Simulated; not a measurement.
# Tm2H4Co4Cr2Ga2, PBE: a self-consistent calculation at fixed positions

Program: an electronic-structure code (development build), plane waves with its own PAW datasets. The cell is a stack of two films. It was generated, and needn't be a real material.

## Input

Lengths are in Å, energies in eV and positions fractional. Keys for the starting density, mixing and convergence are left out.

```yaml
crystal:
  lattice:
    - [3.908285, 0.003606, 0.005828]
    - [1.957266, 3.393309, 0.002897]
    - [0.019662, -6.5e-05, 13.187627]
  atoms:
    - { symbol: Tm, position: [0.926468, 0.073764, 0.10783] }
    - { symbol: Tm, position: [0.233558, 0.368304, 0.29873] }
    - { symbol: H, position: [0.267157, 0.379903, 0.14753] }
    - { symbol: H, position: [0.599102, 0.715797, 0.343723] }
    - { symbol: H, position: [0.599138, 0.741171, 0.052357] }
    - { symbol: H, position: [0.912574, 0.10487, 0.24723] }
    - { symbol: Co, position: [0.151512, 0.08866, 0.659317] }
    - { symbol: Co, position: [0.807754, 0.729706, 0.955266] }
    - { symbol: Co, position: [0.797407, 0.728964, 0.51606] }
    - { symbol: Co, position: [0.409492, 0.437829, 0.799002] }
    - { symbol: Cr, position: [0.419495, 0.428248, 0.600211] }
    - { symbol: Cr, position: [0.085512, 0.10976, 0.87675] }
    - { symbol: Ga, position: [0.07296, 0.093874, 0.443261] }
    - { symbol: Ga, position: [0.737676, 0.793458, 0.735263] }
kpoints:
  mp_grid: { grid: [5, 5, 2], shift: [0.5, 0.0, 0.5] }
magnetization:
  spin_polarized: false
scf:
  occupations: { method: fermi_dirac }
  lower_state_search: "off"
hamiltonian:
  pseudopotentials: { kind: paw }
  xc: pbe
basis:
  ecutwfc: 420
```

## Result

- Free energy: -60710.4942 eV per cell, -4336.4639 eV per atom (its zero depends on the PAW datasets)
- Energy extrapolated to zero smearing: -60709.9392 eV per cell
- Valence electrons: 172
- k-points at the start of the run: 25
- Spin: not polarised

Electrons near each atom are the smooth valence density's integral over a sphere (radii in Å: Tm 1.40, H 0.66, Co 1.39, Cr 1.40, Ga 1.40). The spheres may overlap, only waves up to 11 Å⁻¹ are summed, and the values aren't ionic charges.

| Atom | Electrons |
|---|---|
| Tm 1 | 21.00 |
| Tm 2 | 21.06 |
| H 3 | 0.71 |
| H 4 | 0.62 |
| H 5 | 0.73 |
| H 6 | 0.73 |
| Co 7 | 17.01 |
| Co 8 | 16.84 |
| Co 9 | 16.76 |
| Co 10 | 16.88 |
| Cr 11 | 13.59 |
| Cr 12 | 13.39 |
| Ga 13 | 12.27 |
| Ga 14 | 12.52 |

Long-wave Fourier components of the smooth valence density, as its integral over the cell times exp(-iG·r), in electrons:

| h k l | d, Å | Re | Im |
|---|---|---|---|
| 0 0 1 | 13.188 | -7.16 | 23.8 |
| 0 0 2 | 6.594 | -2.53 | -2.77 |
| 0 0 3 | 4.396 | -0.78 | 2.19 |
| 0 1 0 | 3.392 | 8.34 | -12.1 |
| 1 1 0 | 3.389 | -10.3 | 4.44 |
| 1 0 0 | 3.384 | 29.1 | -6.31 |
| 0 0 4 | 3.297 | -3.63 | -11.5 |
| 0 1 -1 | 3.285 | 24.7 | 4.32 |
| 0 1 1 | 3.285 | -4.66 | 1.18 |
| 1 1 1 | 3.284 | 18.9 | 2.73 |
| 1 1 -1 | 3.280 | 7.40 | 2.65 |
| 1 0 1 | 3.280 | 4.81 | 0.47 |
| 1 0 -1 | 3.276 | 13.2 | 32.9 |
| 1 1 2 | 3.017 | -3.58 | -32.4 |

This state isn't known to be the ground state.
